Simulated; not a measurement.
# SbCl6Rb2, r2SCAN: a self-consistent calculation at fixed positions

Program: an electronic-structure code (development build), plane waves with its own PAW datasets. The cell is strained, with displaced atoms. It was generated, and needn't be a real material.

## Input

Lengths are in Å, energies in eV and positions fractional. Keys for the starting density, mixing and convergence are left out.

```yaml
crystal:
  lattice:
    - [-0.021734, 4.907435, 4.909299]
    - [5.056577, -0.15358, 5.041145]
    - [4.955346, 4.93805, -0.052349]
  atoms:
    - { symbol: Sb, position: [0.998484, 0.985142, 0.988173] }
    - { symbol: Cl, position: [0.73838, 0.240897, 0.230509] }
    - { symbol: Cl, position: [0.232266, 0.78161, 0.211359] }
    - { symbol: Cl, position: [0.274187, 0.727776, 0.754388] }
    - { symbol: Cl, position: [0.781423, 0.259663, 0.746014] }
    - { symbol: Cl, position: [0.239521, 0.237253, 0.796713] }
    - { symbol: Cl, position: [0.76004, 0.713539, 0.253401] }
    - { symbol: Rb, position: [0.23965, 0.221331, 0.241319] }
    - { symbol: Rb, position: [0.736271, 0.746344, 0.763349] }
kpoints:
  mp_grid: { grid: [3, 3, 3], shift: [0.5, 0.5, 0.5] }
magnetization:
  spin_polarized: false
scf:
  occupations: { method: fermi_dirac }
  lower_state_search: "off"
hamiltonian:
  pseudopotentials: { kind: paw }
  xc: r2scan
basis:
  ecutwfc: 500
```

## Result

- Free energy: -19569.4877 eV per cell, -2174.3875 eV per atom (its zero depends on the PAW datasets)
- Energy extrapolated to zero smearing: -19569.4437 eV per cell
- Valence electrons: 75
- k-points at the start of the run: 14
- Spin: not polarised

Electrons near each atom are the smooth valence density's integral over a sphere (radii in Å: Sb 1.40, Cl 1.28, Rb 1.40). The spheres may overlap, only waves up to 11 Å⁻¹ are summed, and the values aren't ionic charges.

| Atom | Electrons |
|---|---|
| Sb 1 | 13.19 |
| Cl 2 | 6.24 |
| Cl 3 | 6.33 |
| Cl 4 | 6.23 |
| Cl 5 | 6.29 |
| Cl 6 | 6.26 |
| Cl 7 | 6.21 |
| Rb 8 | 7.46 |
| Rb 9 | 7.45 |

Long-wave Fourier components of the smooth valence density, as the integral over the cell of the density times exp(-iG·r), in electrons:

| h k l | d, Å | Re | Im |
|---|---|---|---|
| 0 1 0 | 5.929 | 13.0 | 0.94 |
| 0 0 1 | 5.772 | 17.1 | 0.82 |
| 1 0 0 | 5.724 | 13.5 | 0.08 |
| 1 1 1 | 5.691 | 12.5 | 1.91 |
| 0 1 1 | 5.015 | 9.72 | -0.74 |
| 1 1 0 | 4.998 | 9.84 | -4.02 |
| 1 0 1 | 4.996 | 10.0 | -2.40 |
| 0 1 -1 | 3.600 | 12.0 | 1.38 |
| 1 -1 0 | 3.583 | 11.4 | -1.95 |
| 1 2 1 | 3.568 | 10.6 | 0.77 |
| 1 0 -1 | 3.514 | 11.2 | -1.81 |
| 1 1 2 | 3.498 | 10.8 | 0.54 |
| 2 1 1 | 3.471 | 10.8 | 5.33 |
| 1 -1 1 | 3.069 | 4.75 | -0.53 |

This state isn't known to be the ground state.
